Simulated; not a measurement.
# Zr12In4, PBE: a self-consistent calculation at fixed positions

Program: an electronic-structure code (development build), plane waves with its own PAW datasets. The cell is a slab in vacuum. It was generated, and needn't be a real material.

## Input

Lengths are in Å, energies in eV and positions fractional. Keys for the starting density, mixing and convergence are left out.

```yaml
crystal:
  lattice:
    - [4.493303, 0.0, 0.0]
    - [0.058319, -4.440024, 0.0]
    - [0.0, 0.0, 25.471424]
  atoms:
    - { symbol: Zr, position: [0.471225, 0.991374, 0.130367] }
    - { symbol: Zr, position: [0.481623, 0.055763, 0.303292] }
    - { symbol: Zr, position: [0.454635, 0.048911, 0.476667] }
    - { symbol: Zr, position: [0.456159, 0.098233, 0.649427] }
    - { symbol: Zr, position: [0.988473, 0.530514, 0.128579] }
    - { symbol: Zr, position: [0.979014, 0.568095, 0.301464] }
    - { symbol: Zr, position: [0.962643, 0.582884, 0.473227] }
    - { symbol: Zr, position: [0.957733, 0.578207, 0.650639] }
    - { symbol: Zr, position: [0.520736, 0.481205, 0.041688] }
    - { symbol: Zr, position: [0.464669, 0.53674, 0.218069] }
    - { symbol: Zr, position: [0.469148, 0.587398, 0.389724] }
    - { symbol: Zr, position: [0.478809, 0.609421, 0.562407] }
    - { symbol: In, position: [0.99117, 0.039796, 0.043143] }
    - { symbol: In, position: [0.997249, 0.023749, 0.214558] }
    - { symbol: In, position: [0.943969, 0.03524, 0.393498] }
    - { symbol: In, position: [0.932516, 0.07123, 0.564413] }
kpoints:
  mp_grid: { grid: [4, 4, 1], shift: [0.5, 0.0, 0.0] }
magnetization:
  spin_polarized: false
scf:
  occupations: { method: fermi_dirac }
  lower_state_search: "off"
hamiltonian:
  pseudopotentials: { kind: paw }
  xc: pbe
basis:
  ecutwfc: 420
```

## Result

- Free energy: -72596.7153 eV per cell, -4537.2947 eV per atom (its zero depends on the PAW datasets)
- Energy extrapolated to zero smearing: -72596.4125 eV per cell
- Valence electrons: 196
- k-points at the start of the run: 8
- Spin: not polarised

Electrons near each atom are the smooth valence density's integral over a sphere (radii in Å: Zr 1.40, In 1.40). The spheres may overlap, only waves up to 11 Å⁻¹ are summed, and the values aren't ionic charges.

| Atom | Electrons |
|---|---|
| Zr 1 | 10.10 |
| Zr 2 | 10.09 |
| Zr 3 | 10.13 |
| Zr 4 | 9.98 |
| Zr 5 | 10.09 |
| Zr 6 | 10.08 |
| Zr 7 | 10.12 |
| Zr 8 | 9.97 |
| Zr 9 | 9.92 |
| Zr 10 | 10.12 |
| Zr 11 | 10.12 |
| Zr 12 | 10.10 |
| In 13 | 11.58 |
| In 14 | 11.70 |
| In 15 | 11.72 |
| In 16 | 11.67 |

Long-wave Fourier components of the smooth valence density, as its integral over the cell times exp(-iG·r), in electrons:

| h k l | d, Å | Re | Im |
|---|---|---|---|
| 0 0 1 | 25.471 | -41.7 | -60.9 |
| 0 0 2 | 12.736 | 15.8 | -39.3 |
| 0 0 3 | 8.491 | 7.04 | -2.32 |
| 0 0 4 | 6.368 | -10.7 | -9.08 |
| 0 0 5 | 5.094 | 6.77 | -21.1 |
| 1 0 0 | 4.493 | 5.10 | 3.46 |
| 0 1 0 | 4.440 | 8.36 | 3.87 |
| 1 0 1 | 4.425 | -0.92 | -5.36 |
| 1 0 -1 | 4.425 | 2.76 | -0.79 |
| 0 1 1 | 4.374 | 0.83 | -8.83 |
| 0 1 -1 | 4.374 | -6.75 | -2.79 |
| 0 0 6 | 4.245 | 2.31 | -7.05 |
| 1 0 2 | 4.237 | 0.55 | 3.40 |
| 1 0 -2 | 4.237 | 1.33 | 6.46 |

This state isn't known to be the ground state.
